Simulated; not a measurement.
# Se4ScGe2, r2SCANh: a self-consistent calculation at fixed positions

Program: an electronic-structure code (development build), plane waves with its own PAW datasets. The cell is a known structure type with other elements put in, at an estimated volume. It was generated, and needn't be a real material.

## Input

Lengths are in Å, energies in eV and positions fractional. Keys for the starting density, mixing and convergence are left out.

```yaml
crystal:
  lattice:
    - [0.0, 5.785139, 0.0]
    - [5.785139, 0.0, 0.0]
    - [2.892569, 2.892569, -5.483447]
  atoms:
    - { symbol: Se, position: [0.382, 0.361, 0.766] }
    - { symbol: Se, position: [0.639, 0.148, 0.234] }
    - { symbol: Se, position: [0.852, 0.873, 0.766] }
    - { symbol: Se, position: [0.127, 0.618, 0.234] }
    - { symbol: Sc, position: [0.25, 0.75, 0.5] }
    - { symbol: Ge, position: [0.75, 0.25, 0.5] }
    - { symbol: Ge, position: [0.0, 0.0, 0.0] }
kpoints:
  mp_grid: { grid: [2, 2, 2], shift: [0, 0, 0] }
magnetization:
  spin_polarized: false
scf:
  occupations: { method: methfessel_paxton, width: 0.0504 }
hamiltonian:
  pseudopotentials: { kind: paw }
  xc: r2scanh
basis:
  ecutwfc: 500
```

## Result

The hybrid ran on the mesh above. Its free energy and density were then corrected to a 4×4×4 mesh, by adding the change that an r2SCAN run showed between the two meshes.

- Free energy: -32659.7832 eV per cell, -4665.6833 eV per atom (its zero depends on the PAW datasets)
- Valence electrons: 103
- k-points at the start of the run: 4
- Spin: not polarised

Electrons near each atom are the smooth valence density's integral over a sphere (radii in Å: Se 1.40, Sc 1.40, Ge 1.40). The spheres may overlap, only waves up to 11 Å⁻¹ are summed, and the values aren't ionic charges.

| Atom | Electrons |
|---|---|
| Se 1 | 15.14 |
| Se 2 | 15.14 |
| Se 3 | 15.14 |
| Se 4 | 15.14 |
| Sc 5 | 9.55 |
| Ge 6 | 12.93 |
| Ge 7 | 12.93 |

Long-wave Fourier components of the smooth valence density, as its integral over the cell times exp(-iG·r), in electrons:

| h k l | d, Å | Re | Im |
|---|---|---|---|
| 0 0 1 | 5.483 | -3.21 | 0.00 |
| 0 1 0 | 5.117 | 10.7 | -5.71 |
| 0 1 1 | 5.117 | 10.7 | 5.71 |
| 1 0 0 | 5.117 | 10.7 | 5.71 |
| 1 0 1 | 5.117 | 10.7 | -5.71 |
| 1 -1 0 | 4.091 | -7.84 | 0.00 |
| 1 1 1 | 4.091 | -7.84 | 0.00 |
| 1 1 2 | 3.279 | 26.8 | -45.8 |
| 1 -1 1 | 3.279 | 26.8 | 45.8 |
| 1 -1 -1 | 3.279 | 26.8 | -45.8 |
| 1 1 0 | 3.279 | 26.8 | 45.8 |
| 0 1 -1 | 3.090 | 10.4 | 0.96 |
| 0 1 2 | 3.090 | 10.4 | -0.96 |
| 1 0 2 | 3.090 | 10.4 | 0.96 |

This state isn't known to be the ground state.
